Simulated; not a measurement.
# NiS, PBE0: a self-consistent calculation at fixed positions

Program: an electronic-structure code (development build), plane waves with its own PAW datasets. The cell is a known structure type with other elements put in, then strained and with its atoms displaced. It was generated, and needn't be a real material.

## Input

Lengths are in Å, energies in eV and positions fractional. Keys for the starting density, mixing and convergence are left out.

```yaml
crystal:
  lattice:
    - [3.006485, 0.071985, -0.057245]
    - [0.071985, 3.068923, 0.022632]
    - [-0.057245, 0.022632, 3.056919]
  atoms:
    - { symbol: Ni, position: [0.452674, 0.432147, 0.483833], spin: 2.0 }
    - { symbol: S, position: [0.978906, 0.032123, 0.946468] }
kpoints:
  mp_grid: { grid: [6, 6, 6], shift: [0, 0, 0] }
magnetization:
  spin_polarized: true
scf:
  occupations: { method: fermi_dirac }
hamiltonian:
  pseudopotentials: { kind: paw }
  xc: pbe0
basis:
  ecutwfc: 420
```

## Result

- Free energy: -6740.1709 eV per cell, -3370.0855 eV per atom (its zero depends on the PAW datasets)
- Energy extrapolated to zero smearing: -6740.1681 eV per cell
- Valence electrons: 24
- k-points at the start of the run: 112
- Spin: collinear
- Total spin moment of the cell: about 1.4 μB

Electrons near each atom are the smooth valence density's integral over a sphere (radii in Å: Ni 1.38, S 1.32). The spheres may overlap, only waves up to 11 Å⁻¹ are summed, and the values aren't ionic charges. The spin moments are the program's own, from other spheres that don't overlap.

| Atom | Electrons | Spin moment, μB |
|---|---|---|
| Ni 1 | 17.35 | 1.22 |
| S 2 | 5.38 | 0.19 |

Long-wave Fourier components of the smooth valence density, as its integral over the cell times exp(-iG·r), in electrons:

| h k l | d, Å | Re | Im |
|---|---|---|---|
| 0 1 0 | 3.066 | -9.82 | -6.27 |
| 0 0 1 | 3.055 | -11.1 | -0.47 |
| 1 0 0 | 3.002 | -10.4 | -3.63 |
| 1 1 0 | 2.198 | 9.61 | 7.42 |
| 1 0 -1 | 2.183 | 12.1 | 1.96 |
| 0 1 1 | 2.182 | 10.8 | 5.83 |
| 0 1 -1 | 2.147 | 11.5 | 3.06 |
| 1 0 1 | 2.102 | 11.0 | 4.71 |
| 1 -1 0 | 2.096 | 11.8 | -1.12 |
| 1 1 -1 | 1.798 | -7.37 | -5.74 |
| 1 1 1 | 1.771 | -6.08 | -6.84 |
| 1 -1 -1 | 1.759 | -8.79 | 2.16 |
| 1 -1 1 | 1.698 | -8.99 | 0.35 |
| 0 2 0 | 1.533 | 5.34 | 6.15 |

This state isn't known to be the ground state.
